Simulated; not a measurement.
# ReSb, PBE with spin-orbit coupling: a self-consistent calculation at fixed positions

Program: an electronic-structure code (development build), plane waves with its own PAW datasets. The cell is a known structure type with other elements put in, at an estimated volume. It was generated, and needn't be a real material.

## Input

Lengths are in Å, energies in eV and positions fractional. Keys for the starting density, mixing and convergence are left out.

```yaml
crystal:
  lattice:
    - [0.0, 2.830269, 2.830269]
    - [2.830269, 0.0, 2.830269]
    - [2.830269, 2.830269, 0.0]
  atoms:
    - { symbol: Re, position: [0.0, 0.0, 0.0] }
    - { symbol: Sb, position: [0.5, 0.5, 0.5] }
kpoints:
  mp_grid: { grid: [6, 6, 6], shift: [0.0, 0.0, 0.0] }
magnetization:
  noncollinear: true
  spin_orbit: true
scf:
  occupations: { method: fermi_dirac }
hamiltonian:
  pseudopotentials: { kind: paw_fr }
  xc: pbe
basis:
  ecutwfc: 420
```

## Result

- Free energy: -17379.1588 eV per cell, -8689.5794 eV per atom (its zero depends on the PAW datasets)
- Energy extrapolated to zero smearing: -17379.1032 eV per cell
- Valence electrons: 30
- k-points at the start of the run: 16
- Spin: spinor wavefunctions, with every site's spin moment under 0.01 μB

Electrons near each atom are the smooth valence density's integral over a sphere (radii in Å: Re 1.40, Sb 1.40). The spheres may overlap, only waves up to 11 Å⁻¹ are summed, and the values aren't ionic charges.

| Atom | Electrons |
|---|---|
| Re 1 | 13.42 |
| Sb 2 | 13.20 |

Long-wave Fourier components of the smooth valence density, as its integral over the cell times exp(-iG·r), in electrons:

| h k l | d, Å | Re | Im |
|---|---|---|---|
| 0 0 1 | 3.268 | -0.52 | 0.00 |
| 0 1 0 | 3.268 | -0.52 | 0.00 |
| 1 0 0 | 3.268 | -0.52 | 0.00 |
| 1 1 1 | 3.268 | -0.52 | 0.00 |
| 0 1 1 | 2.830 | 16.0 | 0.00 |
| 1 0 1 | 2.830 | 16.0 | 0.00 |
| 1 1 0 | 2.830 | 16.0 | 0.00 |
| 0 1 -1 | 2.001 | 10.4 | 0.00 |
| 1 0 -1 | 2.001 | 10.4 | 0.00 |
| 1 1 2 | 2.001 | 10.4 | 0.00 |
| 1 2 1 | 2.001 | 10.4 | 0.00 |
| 1 -1 0 | 2.001 | 10.4 | 0.00 |
| 2 1 1 | 2.001 | 10.4 | 0.00 |
| 0 1 2 | 1.707 | -1.49 | 0.00 |

A later search on this cell and these settings reached a state 31 meV per atom lower, so the state above isn't the ground state.
